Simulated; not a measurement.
# B3NaBa4N6Br, PBE: a self-consistent calculation at fixed positions

Program: an electronic-structure code (development build), plane waves with its own PAW datasets. The cell is a crystal's, with a point defect. It was generated, and needn't be a real material.

## Input

Lengths are in Å, energies in eV and positions fractional. Keys for the starting density, mixing and convergence are left out.

```yaml
crystal:
  lattice:
    - [-4.065636, 4.213988, 4.111288]
    - [4.139148, -4.173573, 4.144386]
    - [4.145701, 4.253639, -4.070874]
  atoms:
    - { symbol: B, position: [0.005674, 0.50063, 0.510514] }
    - { symbol: B, position: [0.497747, 0.997115, 0.48552] }
    - { symbol: B, position: [0.508946, 0.509109, 0.012487] }
    - { symbol: Na, position: [0.001076, 0.989575, 0.99075] }
    - { symbol: Ba, position: [0.4934, 0.497222, 0.503475] }
    - { symbol: Ba, position: [0.497577, 0.992164, 0.991475] }
    - { symbol: Ba, position: [0.992305, 0.992344, 0.494064] }
    - { symbol: Ba, position: [0.999368, 0.493297, 0.000812] }
    - { symbol: "N", position: [0.996687, 0.336488, 0.336796] }
    - { symbol: "N", position: [0.345615, 0.015943, 0.337701] }
    - { symbol: "N", position: [0.991795, 0.659091, 0.670163] }
    - { symbol: "N", position: [0.668646, 0.025898, 0.669967] }
    - { symbol: "N", position: [0.317278, 0.322221, 0.001748] }
    - { symbol: "N", position: [0.668174, 0.676813, 0.004793] }
    - { symbol: Br, position: [0.469181, 0.255724, 0.741022] }
kpoints:
  mp_grid: { grid: [3, 3, 3], shift: [0.0, 0.0, 0.0] }
magnetization:
  spin_polarized: false
scf:
  occupations: { method: fermi_dirac }
  lower_state_search: "off"
hamiltonian:
  pseudopotentials: { kind: paw }
  xc: pbe
basis:
  ecutwfc: 420
```

## Result

- Free energy: -30848.0260 eV per cell, -2056.5351 eV per atom (its zero depends on the PAW datasets)
- Energy extrapolated to zero smearing: -30847.9670 eV per cell
- Valence electrons: 95
- k-points at the start of the run: 14
- Spin: not polarised

Electrons near each atom are the smooth valence density's integral over a sphere (radii in Å: B 1.15, Na 1.40, Ba 1.40, N 1.02, Br 1.40). The spheres may overlap, only waves up to 11 Å⁻¹ are summed, and the values aren't ionic charges.

| Atom | Electrons |
|---|---|
| B 1 | 4.18 |
| B 2 | 4.25 |
| B 3 | 3.94 |
| Na 4 | 8.22 |
| Ba 5 | 7.39 |
| Ba 6 | 7.36 |
| Ba 7 | 7.39 |
| Ba 8 | 7.36 |
| N 9 | 4.96 |
| N 10 | 5.00 |
| N 11 | 4.96 |
| N 12 | 4.95 |
| N 13 | 4.81 |
| N 14 | 4.97 |
| Br 15 | 6.54 |

Long-wave Fourier components of the smooth valence density, as its integral over the cell times exp(-iG·r), in electrons:

| h k l | d, Å | Re | Im |
|---|---|---|---|
| 0 0 1 | 5.978 | 5.30 | 6.10 |
| 1 0 0 | 5.938 | 0.56 | -0.75 |
| 0 1 0 | 5.899 | 5.74 | -5.91 |
| 0 1 -1 | 5.883 | 0.52 | 1.47 |
| 1 -1 0 | 5.865 | 6.31 | -5.35 |
| 1 0 -1 | 5.796 | 5.48 | 4.59 |
| 1 -1 1 | 4.233 | 8.80 | 0.82 |
| 1 -1 -1 | 4.141 | -0.31 | 0.21 |
| 1 1 -1 | 4.127 | 7.68 | -1.84 |
| 1 0 1 | 3.473 | -4.89 | -3.07 |
| 0 1 1 | 3.439 | -1.78 | 1.51 |
| 0 1 -2 | 3.429 | -4.94 | 1.71 |
| 1 1 0 | 3.428 | -8.00 | 4.15 |
| 2 -1 0 | 3.408 | -6.80 | 2.14 |

This state isn't known to be the ground state.
